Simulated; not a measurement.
# Li2Co2F8, r2SCAN: a self-consistent calculation at fixed positions

Program: an electronic-structure code (development build), plane waves with its own PAW datasets. The cell is a slab in vacuum. It was generated, and needn't be a real material.

## Input

Lengths are in Å, energies in eV and positions fractional. Keys for the starting density, mixing and convergence are left out.

```yaml
crystal:
  lattice:
    - [5.421737, 0.0, 0.0]
    - [0.012953, -4.708787, 0.0]
    - [0.0, 0.0, 21.07327919]
  atoms:
    - { symbol: Li, position: [0.854662, 0.499477, 0.44998692] }
    - { symbol: Li, position: [0.386802, 0.04743, 0.44702544] }
    - { symbol: Co, position: [0.661293, 0.032593, 0.56685811] }
    - { symbol: Co, position: [0.174193, 0.577333, 0.55840856] }
    - { symbol: F, position: [0.392379, 0.847273, 0.53054982] }
    - { symbol: F, position: [0.442538, 0.345749, 0.5966456] }
    - { symbol: F, position: [0.928048, 0.285716, 0.58494391] }
    - { symbol: F, position: [0.906437, 0.743554, 0.53287664] }
    - { symbol: F, position: [0.569296, 0.677663, 0.4079397] }
    - { symbol: F, position: [0.686289, 0.202331, 0.48698769] }
    - { symbol: F, position: [0.173893, 0.340653, 0.48024007] }
    - { symbol: F, position: [0.06047, 0.842603, 0.40335441] }
kpoints:
  mp_grid: { grid: [4, 4, 1], shift: [0.5, 0.5, 0.0] }
magnetization:
  spin_polarized: false
scf:
  occupations: { method: gaussian, width: 0.0115 }
  lower_state_search: "off"
hamiltonian:
  pseudopotentials: { kind: paw }
  xc: r2scan
efield:
  axis: 3
  dipole_correction: true
basis:
  ecutwfc: 500
```

## Result

- Free energy: -17149.7554 eV per cell, -1429.1463 eV per atom (its zero depends on the PAW datasets)
- Energy extrapolated to zero smearing: -17149.7539 eV per cell
- Valence electrons: 96
- k-points at the start of the run: 8
- Spin: not polarised

Electrons near each atom are the smooth valence density's integral over a sphere (radii in Å: Li 1.40, Co 1.39, F 0.96). The spheres may overlap, only waves up to 11 Å⁻¹ are summed, and the values aren't ionic charges.

| Atom | Electrons |
|---|---|
| Li 1 | 3.39 |
| Li 2 | 3.15 |
| Co 3 | 16.88 |
| Co 4 | 17.27 |
| F 5 | 6.77 |
| F 6 | 6.69 |
| F 7 | 6.72 |
| F 8 | 6.78 |
| F 9 | 6.55 |
| F 10 | 6.71 |
| F 11 | 6.67 |
| F 12 | 6.51 |

Long-wave Fourier components of the smooth valence density, as its integral over the cell times exp(-iG·r), in electrons:

| h k l | d, Å | Re | Im |
|---|---|---|---|
| 0 0 1 | 21.073 | -87.5 | 11.9 |
| 0 0 2 | 10.537 | 64.6 | -21.9 |
| 0 0 3 | 7.024 | -34.1 | 28.2 |
| 1 0 0 | 5.422 | -0.64 | 0.35 |
| 0 0 4 | 5.268 | 4.49 | -29.9 |
| 1 0 1 | 5.251 | -0.25 | -1.52 |
| 1 0 -1 | 5.251 | 0.79 | 1.21 |
| 1 0 2 | 4.821 | 1.51 | 1.49 |
| 1 0 -2 | 4.821 | -0.15 | -2.29 |
| 0 1 0 | 4.709 | -1.36 | 2.73 |
| 0 1 1 | 4.596 | 8.76 | -3.55 |
| 0 1 -1 | 4.596 | -6.61 | -1.11 |
| 0 1 2 | 4.299 | -11.6 | 2.86 |
| 0 1 -2 | 4.299 | 10.9 | -0.41 |

This state isn't known to be the ground state.
